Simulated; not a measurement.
# Ho2O2Br2, PBEsol +U: a self-consistent calculation at fixed positions

Program: an electronic-structure code (development build), plane waves with its own PAW datasets. The cell is a known structure type with other elements put in, at an estimated volume. It was generated, and needn't be a real material.

## Input

Lengths are in Å, energies in eV and positions fractional. Keys for the starting density, mixing and convergence are left out.

```yaml
crystal:
  lattice:
    - [3.990152, 0.0, 0.0]
    - [0.0, 3.990152, 0.0]
    - [0.0, 0.0, 6.766756]
  atoms:
    - { symbol: Ho, position: [0.0, 0.5, 0.17] }
    - { symbol: Ho, position: [0.5, 0.0, 0.83] }
    - { symbol: O, position: [0.0, 0.0, 0.0] }
    - { symbol: O, position: [0.5, 0.5, 0.0] }
    - { symbol: Br, position: [0.0, 0.5, 0.63] }
    - { symbol: Br, position: [0.5, 0.0, 0.37] }
kpoints:
  mp_grid: { grid: [5, 5, 3], shift: [0.5, 0.5, 0.5] }
magnetization:
  spin_polarized: true
scf:
  occupations: { method: fermi_dirac }
hamiltonian:
  pseudopotentials: { kind: paw }
  xc: pbesol
  hubbard:
    projectors: all-electron-ortho-atomic
    sites: [{ species: Ho, l: f, u_eff: 6.49 }]
    double_counting: amf
basis:
  ecutwfc: 420
```

## Result

- Free energy: -29034.7959 eV per cell, -4839.1326 eV per atom (its zero depends on the PAW datasets)
- Energy extrapolated to zero smearing: -29034.7959 eV per cell
- Valence electrons: 68
- k-points at the start of the run: 38 (the crystal's symmetry wasn't imposed)
- Spin: collinear, with every site's spin moment under 0.01 μB

Electrons near each atom are the smooth valence density's integral over a sphere (radii in Å: Ho 1.40, O 0.95, Br 1.40). The spheres may overlap, only waves up to 11 Å⁻¹ are summed, and the values aren't ionic charges.

| Atom | Electrons |
|---|---|
| Ho 1 | 18.80 |
| Ho 2 | 18.80 |
| O 3 | 5.69 |
| O 4 | 5.69 |
| Br 5 | 6.17 |
| Br 6 | 6.17 |

Long-wave Fourier components of the smooth valence density, as its integral over the cell times exp(-iG·r), in electrons:

| h k l | d, Å | Re | Im |
|---|---|---|---|
| 0 0 1 | 6.767 | 21.5 | 0.00 |
| 0 1 1 | 3.437 | 0.00 | 20.3 |
| 0 1 -1 | 3.437 | 0.00 | -20.3 |
| 1 0 1 | 3.437 | 0.00 | -20.3 |
| 1 0 -1 | 3.437 | 0.00 | 20.3 |
| 0 0 2 | 3.383 | -6.12 | 0.00 |
| 1 1 0 | 2.821 | -22.0 | 0.00 |
| 1 -1 0 | 2.821 | -22.0 | 0.00 |
| 1 1 1 | 2.604 | -0.51 | 0.00 |
| 1 1 -1 | 2.604 | -0.51 | 0.00 |
| 1 -1 1 | 2.604 | -0.51 | 0.00 |
| 1 -1 -1 | 2.604 | -0.51 | 0.00 |
| 0 1 2 | 2.581 | 0.00 | 24.3 |
| 0 1 -2 | 2.581 | 0.00 | -24.3 |

This state isn't known to be the ground state. An open f shell has many self-consistent states, and a run often ends in a higher one.
